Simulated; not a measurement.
# Au4K2, a composed functional: a self-consistent calculation at fixed positions

Program: an electronic-structure code (development build), plane waves with its own PAW datasets. The cell is a known structure type with other elements put in, then strained and with its atoms displaced. It was generated, and needn't be a real material.

## Input

Lengths are in Å, energies in eV and positions fractional. Keys for the starting density, mixing and convergence are left out.

```yaml
crystal:
  lattice:
    - [0.021489, 4.70144, 0.004179]
    - [3.688663, -2.330303, 3.98739]
    - [3.728276, 2.364035, -4.004129]
  atoms:
    - { symbol: Au, position: [0.267753, 0.303893, 0.075122] }
    - { symbol: Au, position: [0.364972, 0.852522, 0.690916] }
    - { symbol: Au, position: [0.676351, 0.067521, 0.243923] }
    - { symbol: Au, position: [0.638232, 0.728033, 0.962784] }
    - { symbol: K, position: [0.912142, 0.694406, 0.336111] }
    - { symbol: K, position: [0.012936, 0.311166, 0.696429] }
kpoints:
  mp_grid: { grid: [5, 4, 4], shift: [0.5, 0.0, 0.0] }
magnetization:
  spin_polarized: false
scf:
  occupations: { method: fermi_dirac }
  lower_state_search: "off"
hamiltonian:
  pseudopotentials: { kind: paw }
  xc: { exchange: { rpw86: 0.49, pbe: 0.51 }, correlation: lyp }
basis:
  ecutwfc: 420
```

## Result

- Free energy: -55791.1089 eV per cell, -9298.5181 eV per atom (its zero depends on the PAW datasets)
- Energy extrapolated to zero smearing: -55791.0865 eV per cell
- Valence electrons: 94
- k-points at the start of the run: 42
- Spin: not polarised

Electrons near each atom are the smooth valence density's integral over a sphere (radii in Å: Au 1.40, K 1.40). The spheres may overlap, only waves up to 11 Å⁻¹ are summed, and the values aren't ionic charges.

| Atom | Electrons |
|---|---|
| Au 1 | 18.02 |
| Au 2 | 17.85 |
| Au 3 | 18.16 |
| Au 4 | 18.16 |
| K 5 | 7.97 |
| K 6 | 7.94 |

Long-wave Fourier components of the smooth valence density, as its integral over the cell times exp(-iG·r), in electrons:

| h k l | d, Å | Re | Im |
|---|---|---|---|
| 0 0 1 | 5.450 | 18.9 | -4.08 |
| 0 1 0 | 5.425 | 11.7 | 7.19 |
| 1 0 0 | 4.056 | -15.3 | 1.50 |
| 1 -1 1 | 4.050 | 26.0 | 2.82 |
| 0 1 -1 | 3.998 | 8.58 | -0.11 |
| 1 0 1 | 3.987 | 5.11 | -1.75 |
| 1 -1 0 | 3.954 | 0.04 | 20.8 |
| 0 1 1 | 3.708 | -21.7 | -7.13 |
| 1 -1 2 | 2.824 | 39.5 | 3.15 |
| 1 1 0 | 2.822 | -21.4 | -4.49 |
| 1 0 -1 | 2.817 | -22.4 | 2.65 |
| 1 -2 1 | 2.806 | 8.61 | 5.29 |
| 1 0 2 | 2.749 | -21.9 | 0.20 |
| 1 1 1 | 2.744 | 17.1 | 6.86 |

This state isn't known to be the ground state.
